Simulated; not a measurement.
# DyNb, r2SCAN: a self-consistent calculation at fixed positions

Program: an electronic-structure code (development build), plane waves with its own PAW datasets. The cell is a known structure type with other elements put in, at an estimated volume. It was generated, and needn't be a real material.

## Input

Lengths are in Å, energies in eV and positions fractional. Keys for the starting density, mixing and convergence are left out.

```yaml
crystal:
  lattice:
    - [0.0, 2.88045898, 2.88045898]
    - [2.88045898, 0.0, 2.88045898]
    - [2.88045898, 2.88045898, 0.0]
  atoms:
    - { symbol: Dy, position: [0.0, 0.0, 0.0] }
    - { symbol: Nb, position: [0.5, 0.5, 0.5] }
kpoints:
  mp_grid: { grid: [5, 5, 5], shift: [0.0, 0.0, 0.0] }
magnetization:
  spin_polarized: false
scf:
  occupations: { method: fermi_dirac }
  lower_state_search: standard
hamiltonian:
  pseudopotentials: { kind: paw }
  xc: r2scan
basis:
  ecutwfc: 500
```

## Result

- Free energy: -15174.5133 eV per cell, -7587.2567 eV per atom (its zero depends on the PAW datasets)
- Energy extrapolated to zero smearing: -15174.3858 eV per cell
- Valence electrons: 33
- k-points at the start of the run: 63 (the crystal's symmetry wasn't imposed)
- Spin: not polarised

Electrons near each atom are the smooth valence density's integral over a sphere (radii in Å: Dy 1.40, Nb 1.40). The spheres may overlap, only waves up to 11 Å⁻¹ are summed, and the values aren't ionic charges.

| Atom | Electrons |
|---|---|
| Dy 1 | 18.15 |
| Nb 2 | 11.36 |

Long-wave Fourier components of the smooth valence density, as its integral over the cell times exp(-iG·r), in electrons:

| h k l | d, Å | Re | Im |
|---|---|---|---|
| 0 0 1 | 3.326 | 5.99 | 0.00 |
| 0 1 0 | 3.326 | 5.99 | 0.00 |
| 1 0 0 | 3.326 | 5.99 | 0.00 |
| 1 1 1 | 3.326 | 5.99 | 0.00 |
| 0 1 1 | 2.881 | 18.6 | 0.00 |
| 1 0 1 | 2.881 | 18.6 | 0.00 |
| 1 1 0 | 2.881 | 18.6 | 0.00 |
| 0 1 -1 | 2.037 | 12.7 | 0.00 |
| 1 0 -1 | 2.037 | 12.7 | 0.00 |
| 1 1 2 | 2.037 | 12.7 | 0.00 |
| 1 2 1 | 2.037 | 12.7 | 0.00 |
| 1 -1 0 | 2.037 | 12.7 | 0.00 |
| 2 1 1 | 2.037 | 12.7 | 0.00 |
| 0 1 2 | 1.737 | 4.29 | 0.00 |

This state isn't known to be the ground state.
